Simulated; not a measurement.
# Li2Co2Ga4, PBE: a self-consistent calculation at fixed positions

Program: an electronic-structure code (development build), plane waves with its own PAW datasets. The cell is a known structure type with other elements put in, at an estimated volume. It was generated, and needn't be a real material.

## Input

Lengths are in Å, energies in eV and positions fractional. Keys for the starting density, mixing and convergence are left out.

```yaml
crystal:
  lattice:
    - [3.10004878, 5.36944013, 0.0]
    - [-1.55002439, 2.68472006, 0.0]
    - [0.0, -1.78981008, 5.24590604]
  atoms:
    - { symbol: Li, position: [0.0, 0.0, 0.0] }
    - { symbol: Li, position: [0.5, 0.0, 0.0] }
    - { symbol: Co, position: [0.25, 0.5, 0.5], spin: 3, spin_axis: [0.0, -0.32291, 0.94643] }
    - { symbol: Co, position: [0.75, 0.5, 0.5], spin: 3, spin_axis: [0.0, -0.32291, 0.94643] }
    - { symbol: Ga, position: [0.11875, 0.2375, 0.7125] }
    - { symbol: Ga, position: [0.61875, 0.2375, 0.7125] }
    - { symbol: Ga, position: [0.38125, 0.7625, 0.2875] }
    - { symbol: Ga, position: [0.88125, 0.7625, 0.2875] }
kpoints:
  mp_grid: { grid: [4, 7, 4], shift: [0.5, 0.5, 0.5] }
magnetization:
  noncollinear: true
  spin_orbit: false
scf:
  occupations: { method: fermi_dirac }
hamiltonian:
  pseudopotentials: { kind: paw }
  xc: pbe
basis:
  ecutwfc: 420
```

## Result

- Free energy: -25786.9333 eV per cell, -3223.3667 eV per atom (its zero depends on the PAW datasets)
- Energy extrapolated to zero smearing: -25786.8759 eV per cell
- Valence electrons: 92
- k-points at the start of the run: 56
- Spin: spinor wavefunctions, with every site's spin moment under 0.01 μB

Electrons near each atom are the smooth valence density's integral over a sphere (radii in Å: Li 1.40, Co 1.39, Ga 1.40). The spheres may overlap, only waves up to 11 Å⁻¹ are summed, and the values aren't ionic charges.

| Atom | Electrons |
|---|---|
| Li 1 | 3.58 |
| Li 2 | 3.58 |
| Co 3 | 18.26 |
| Co 4 | 18.26 |
| Ga 5 | 13.06 |
| Ga 6 | 13.06 |
| Ga 7 | 13.06 |
| Ga 8 | 13.06 |

Long-wave Fourier components of the smooth valence density, as its integral over the cell times exp(-iG·r), in electrons:

| h k l | d, Å | Re | Im |
|---|---|---|---|
| 0 0 1 | 5.246 | -36.3 | 0.00 |
| 2 0 0 | 2.647 | -17.7 | 0.00 |
| 2 1 -1 | 2.647 | -17.7 | 0.00 |
| 0 1 0 | 2.647 | -17.7 | 0.00 |
| 0 0 2 | 2.623 | -2.92 | 0.00 |
| 2 1 0 | 2.541 | -5.95 | 0.00 |
| 0 1 -1 | 2.541 | -5.94 | 0.00 |
| 2 0 -1 | 2.541 | -5.94 | 0.00 |
| 2 0 1 | 2.218 | 52.4 | 0.00 |
| 2 1 -2 | 2.218 | 52.4 | 0.00 |
| 0 1 1 | 2.218 | 52.4 | 0.00 |
| 0 1 -2 | 2.043 | -5.74 | 0.00 |
| 2 1 1 | 2.043 | -5.73 | 0.00 |
| 2 0 -2 | 2.043 | -5.74 | 0.00 |

This state isn't known to be the ground state.
